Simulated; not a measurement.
# GeS4SrLi2, PBE: a self-consistent calculation at fixed positions

Program: an electronic-structure code (development build), plane waves with its own PAW datasets. The cell is strained, with displaced atoms. It was generated, and needn't be a real material.

## Input

Lengths are in Å, energies in eV and positions fractional. Keys for the starting density, mixing and convergence are left out.

```yaml
crystal:
  lattice:
    - [-3.221123, 3.277427, 3.868906]
    - [3.227247, -3.254861, 3.855028]
    - [3.225297, 3.259035, -3.849859]
  atoms:
    - { symbol: Ge, position: [0.50521, 0.481503, 0.00057] }
    - { symbol: S, position: [0.120602, 0.507713, 0.974289] }
    - { symbol: S, position: [0.504625, 0.477089, 0.629705] }
    - { symbol: S, position: [0.538844, 0.158665, 0.0615] }
    - { symbol: S, position: [0.827262, 0.846969, 0.305279] }
    - { symbol: Sr, position: [0.027401, 0.01167, 0.053649] }
    - { symbol: Li, position: [0.803888, 0.279977, 0.522065] }
    - { symbol: Li, position: [0.223511, 0.731007, 0.52806] }
kpoints:
  mp_grid: { grid: [4, 4, 4], shift: [0.5, 0.0, 0.5] }
magnetization:
  spin_polarized: false
scf:
  occupations: { method: fermi_dirac }
  lower_state_search: "off"
hamiltonian:
  pseudopotentials: { kind: paw }
  xc: pbe
basis:
  ecutwfc: 420
```

## Result

- Free energy: -11865.2208 eV per cell, -1483.1526 eV per atom (its zero depends on the PAW datasets)
- Energy extrapolated to zero smearing: -11865.2208 eV per cell
- Valence electrons: 54
- k-points at the start of the run: 32
- Spin: not polarised

Electrons near each atom are the smooth valence density's integral over a sphere (radii in Å: Ge 1.40, S 1.32, Sr 1.40, Li 1.40). The spheres may overlap, only waves up to 11 Å⁻¹ are summed, and the values aren't ionic charges.

| Atom | Electrons |
|---|---|
| Ge 1 | 13.67 |
| S 2 | 5.41 |
| S 3 | 5.44 |
| S 4 | 5.49 |
| S 5 | 5.63 |
| Sr 6 | 8.08 |
| Li 7 | 3.27 |
| Li 8 | 2.59 |

Long-wave Fourier components of the smooth valence density, as its integral over the cell times exp(-iG·r), in electrons:

| h k l | d, Å | Re | Im |
|---|---|---|---|
| 1 0 0 | 5.004 | -7.18 | 1.23 |
| 0 1 -1 | 4.975 | -6.61 | 3.87 |
| 0 1 0 | 4.956 | -9.33 | -2.42 |
| 1 0 -1 | 4.948 | -9.00 | 0.96 |
| 0 0 1 | 4.595 | 17.3 | -3.43 |
| 1 -1 0 | 4.589 | 15.8 | -2.47 |
| 1 1 -1 | 3.862 | 3.35 | 1.48 |
| 1 -1 1 | 3.268 | 10.3 | -4.45 |
| 1 -1 -1 | 3.226 | 11.6 | 0.65 |
| 1 1 0 | 2.964 | 16.0 | 6.39 |
| 2 0 -1 | 2.959 | 16.1 | -7.63 |
| 0 2 -1 | 2.950 | 16.4 | -4.04 |
| 1 1 -2 | 2.949 | 15.4 | 8.62 |
| 1 0 1 | 2.734 | -3.14 | -4.87 |

This state isn't known to be the ground state.
